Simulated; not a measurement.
# CaB3, r2SCAN: a self-consistent calculation at fixed positions

Program: an electronic-structure code (development build), plane waves with its own PAW datasets. The cell is a known structure type with other elements put in, then strained and with its atoms displaced. It was generated, and needn't be a real material.

## Input

Lengths are in Å, energies in eV and positions fractional. Keys for the starting density, mixing and convergence are left out.

```yaml
crystal:
  lattice:
    - [3.631255, 0.021569, 0.035091]
    - [0.021569, 3.659289, -0.031047]
    - [0.035091, -0.031047, 3.602253]
  atoms:
    - { symbol: Ca, position: [0.95183, 0.012416, 0.975867] }
    - { symbol: B, position: [0.021778, 0.515395, 0.501673] }
    - { symbol: B, position: [0.483467, 0.006394, 0.495338] }
    - { symbol: B, position: [0.503185, 0.528006, 0.010884] }
kpoints:
  mp_grid: { grid: [5, 5, 5], shift: [0.5, 0.5, 0.0] }
magnetization:
  spin_polarized: false
scf:
  occupations: { method: fermi_dirac, width: 0.0316 }
  lower_state_search: "off"
hamiltonian:
  pseudopotentials: { kind: paw }
  xc: r2scan
basis:
  ecutwfc: 500
```

## Result

- Free energy: -2284.8807 eV per cell, -571.2202 eV per atom (its zero depends on the PAW datasets)
- Energy extrapolated to zero smearing: -2284.8792 eV per cell
- Valence electrons: 19
- k-points at the start of the run: 63
- Spin: not polarised

Electrons near each atom are the smooth valence density's integral over a sphere (radii in Å: Ca 1.40, B 1.15). The spheres may overlap, only waves up to 11 Å⁻¹ are summed, and the values aren't ionic charges.

| Atom | Electrons |
|---|---|
| Ca 1 | 9.04 |
| B 2 | 2.28 |
| B 3 | 2.31 |
| B 4 | 2.28 |

Long-wave Fourier components of the smooth valence density, as its integral over the cell times exp(-iG·r), in electrons:

| h k l | d, Å | Re | Im |
|---|---|---|---|
| 0 1 0 | 3.659 | 5.02 | -0.13 |
| 1 0 0 | 3.631 | 4.65 | 1.65 |
| 0 0 1 | 3.601 | 4.87 | 0.87 |
| 1 1 0 | 2.593 | 3.87 | 1.06 |
| 0 1 -1 | 2.589 | 3.88 | -1.03 |
| 1 0 1 | 2.582 | 3.52 | 2.51 |
| 1 -1 0 | 2.562 | 3.59 | 1.85 |
| 0 1 1 | 2.545 | 3.96 | 0.49 |
| 1 0 -1 | 2.532 | 3.90 | 0.86 |
| 1 -1 1 | 2.113 | 4.77 | 1.99 |
| 1 1 1 | 2.106 | 4.95 | 1.13 |
| 1 1 -1 | 2.103 | 5.19 | 0.10 |
| 1 -1 -1 | 2.062 | 4.88 | 0.97 |
| 0 2 0 | 1.829 | 3.72 | -0.62 |

This state isn't known to be the ground state.
